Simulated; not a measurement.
# Pd6Gd2, PBE +U: a self-consistent calculation at fixed positions

Program: an electronic-structure code (development build), plane waves with its own PAW datasets. The cell matches entry 1522422 of the Crystallography Open Database, at 0.966 times its volume per atom.

## Input

Lengths are in Å, energies in eV and positions fractional. Keys for the starting density, mixing and convergence are left out.

```yaml
crystal:
  lattice:
    - [4.03370983, 0.0, 4.03370983]
    - [0.0, 4.03370983, 0.0]
    - [4.03370983, 0.0, -4.03370983]
  atoms:
    - { symbol: Pd, position: [0.25, 0.5, 0.75] }
    - { symbol: Pd, position: [0.75, 0.5, 0.25] }
    - { symbol: Pd, position: [0.0, 0.0, 0.5] }
    - { symbol: Pd, position: [0.5, 0.0, 0.0] }
    - { symbol: Pd, position: [0.25, 0.5, 0.25] }
    - { symbol: Pd, position: [0.75, 0.5, 0.75] }
    - { symbol: Gd, position: [0.0, 0.0, 0.0] }
    - { symbol: Gd, position: [0.5, 0.0, 0.5] }
kpoints:
  mp_grid: { grid: [3, 5, 3], shift: [0.0, 0.5, 0.0] }
magnetization:
  spin_polarized: true
scf:
  occupations: { method: fermi_dirac, width: 0.0139 }
hamiltonian:
  pseudopotentials: { kind: paw }
  xc: pbe
  hubbard:
    projectors: all-electron-ortho-atomic
    sites:
      - { species: Gd, l: f, u: 4.66, j: 0.75 }
      - { species: Pd, l: d, u: 2.03, j: 0.9 }
basis:
  ecutwfc: 420
```

## Result

- Free energy: -60505.5884 eV per cell, -7563.1985 eV per atom (its zero depends on the PAW datasets)
- Energy extrapolated to zero smearing: -60505.5866 eV per cell
- Valence electrons: 144
- k-points at the start of the run: 9
- Spin: collinear
- Total spin moment of the cell: about 14.4 μB

Electrons near each atom are the smooth valence density's integral over a sphere (radii in Å: Pd 1.40, Gd 1.40). The spheres may overlap, only waves up to 11 Å⁻¹ are summed, and the values aren't ionic charges. The spin moments are the program's own, from other spheres that don't overlap.

| Atom | Electrons | Spin moment, μB |
|---|---|---|
| Pd 1 | 17.48 | 0.00 |
| Pd 2 | 17.48 | 0.00 |
| Pd 3 | 17.48 | 0.00 |
| Pd 4 | 17.48 | 0.00 |
| Pd 5 | 17.48 | 0.00 |
| Pd 6 | 17.48 | 0.00 |
| Gd 7 | 15.98 | 7.01 |
| Gd 8 | 15.98 | 7.01 |

Long-wave Fourier components of the smooth valence density, as its integral over the cell times exp(-iG·r), in electrons:

| h k l | d, Å | Re | Im |
|---|---|---|---|
| 0 1 0 | 4.034 | -2.44 | 0.00 |
| 1 0 1 | 4.034 | -2.42 | 0.00 |
| 1 0 -1 | 4.034 | -2.42 | 0.00 |
| 0 0 2 | 2.852 | -2.51 | 0.00 |
| 1 1 1 | 2.852 | -2.52 | 0.00 |
| 1 1 -1 | 2.852 | -2.52 | 0.00 |
| 1 -1 1 | 2.852 | -2.52 | 0.00 |
| 1 -1 -1 | 2.852 | -2.52 | 0.00 |
| 2 0 0 | 2.852 | -2.51 | 0.00 |
| 0 1 2 | 2.329 | 70.5 | 0.00 |
| 0 1 -2 | 2.329 | 70.5 | 0.00 |
| 2 1 0 | 2.329 | 70.5 | 0.00 |
| 2 -1 0 | 2.329 | 70.5 | 0.00 |
| 0 2 0 | 2.017 | 58.1 | 0.00 |

A later search on this cell and these settings reached a state 6.2 meV per atom lower, so the state above isn't the ground state.
